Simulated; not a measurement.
# Sr2F2Bi2S4, a composed functional: a self-consistent calculation at fixed positions

Program: an electronic-structure code (development build), plane waves with its own PAW datasets. The cell is strained, with displaced atoms. It was generated, and needn't be a real material. It carries a charge of -1 e.

## Input

Lengths are in Å, energies in eV and positions fractional. Keys for the starting density, mixing and convergence are left out.

```yaml
crystal:
  lattice:
    - [3.94616, -0.063098, -0.086542]
    - [-0.063098, 3.993829, -0.10154]
    - [-0.293083, -0.343877, 13.642166]
  atoms:
    - { symbol: Sr, position: [0.332203, 0.245619, 0.107563] }
    - { symbol: Sr, position: [0.759147, 0.754657, 0.889403] }
    - { symbol: F, position: [0.799424, 0.264734, 0.996183] }
    - { symbol: F, position: [0.382417, 0.776632, 0.012115] }
    - { symbol: Bi, position: [0.314733, 0.20002, 0.640633] }
    - { symbol: Bi, position: [0.750406, 0.800566, 0.379946] }
    - { symbol: S, position: [0.298794, 0.329117, 0.376411] }
    - { symbol: S, position: [0.776074, 0.752326, 0.611146] }
    - { symbol: S, position: [0.225911, 0.250808, 0.806305] }
    - { symbol: S, position: [0.739357, 0.74677, 0.173404] }
kpoints:
  mp_grid: { grid: [5, 5, 2], shift: [0.5, 0.5, 0.0] }
magnetization:
  spin_polarized: false
scf:
  occupations: { method: fermi_dirac }
  lower_state_search: "off"
hamiltonian:
  pseudopotentials: { kind: paw }
  xc: { exchange: { rpw86: 0.56, b88: 0.44 }, correlation: pbe }
total_charge: -1
basis:
  ecutwfc: 420
```

## Result

- Free energy: -37343.0965 eV per cell, -3734.3096 eV per atom (its zero depends on the PAW datasets)
- Energy extrapolated to zero smearing: -37343.0539 eV per cell
- Valence electrons: 89
- k-points at the start of the run: 26
- Spin: not polarised

Electrons near each atom are the smooth valence density's integral over a sphere (radii in Å: Sr 1.40, F 0.96, Bi 1.40, S 1.32). The spheres may overlap, only waves up to 11 Å⁻¹ are summed, and the values aren't ionic charges.

| Atom | Electrons |
|---|---|
| Sr 1 | 8.23 |
| Sr 2 | 8.13 |
| F 3 | 6.75 |
| F 4 | 6.77 |
| Bi 5 | 12.97 |
| Bi 6 | 12.76 |
| S 7 | 5.37 |
| S 8 | 5.36 |
| S 9 | 5.59 |
| S 10 | 5.43 |

Long-wave Fourier components of the smooth valence density, as the integral over the cell of the density times exp(-iG·r), in electrons:

| h k l | d, Å | Re | Im |
|---|---|---|---|
| 0 0 1 | 13.619 | 5.04 | 0.95 |
| 0 0 2 | 6.809 | 8.98 | -1.38 |
| 0 0 3 | 4.540 | 19.7 | -5.34 |
| 0 1 0 | 3.988 | 5.14 | 0.36 |
| 1 0 0 | 3.942 | -9.46 | 3.43 |
| 0 1 -1 | 3.882 | -11.1 | -2.59 |
| 1 0 -1 | 3.832 | -9.94 | -0.36 |
| 0 1 1 | 3.775 | 6.53 | 0.37 |
| 1 0 1 | 3.742 | 6.11 | 2.37 |
| 0 1 -2 | 3.522 | 15.7 | 4.68 |
| 1 0 -2 | 3.479 | 14.2 | -1.32 |
| 0 0 4 | 3.405 | -22.3 | 1.83 |
| 0 1 2 | 3.366 | -14.9 | 1.28 |
| 1 0 2 | 3.347 | -18.8 | 10.7 |

This state isn't known to be the ground state.
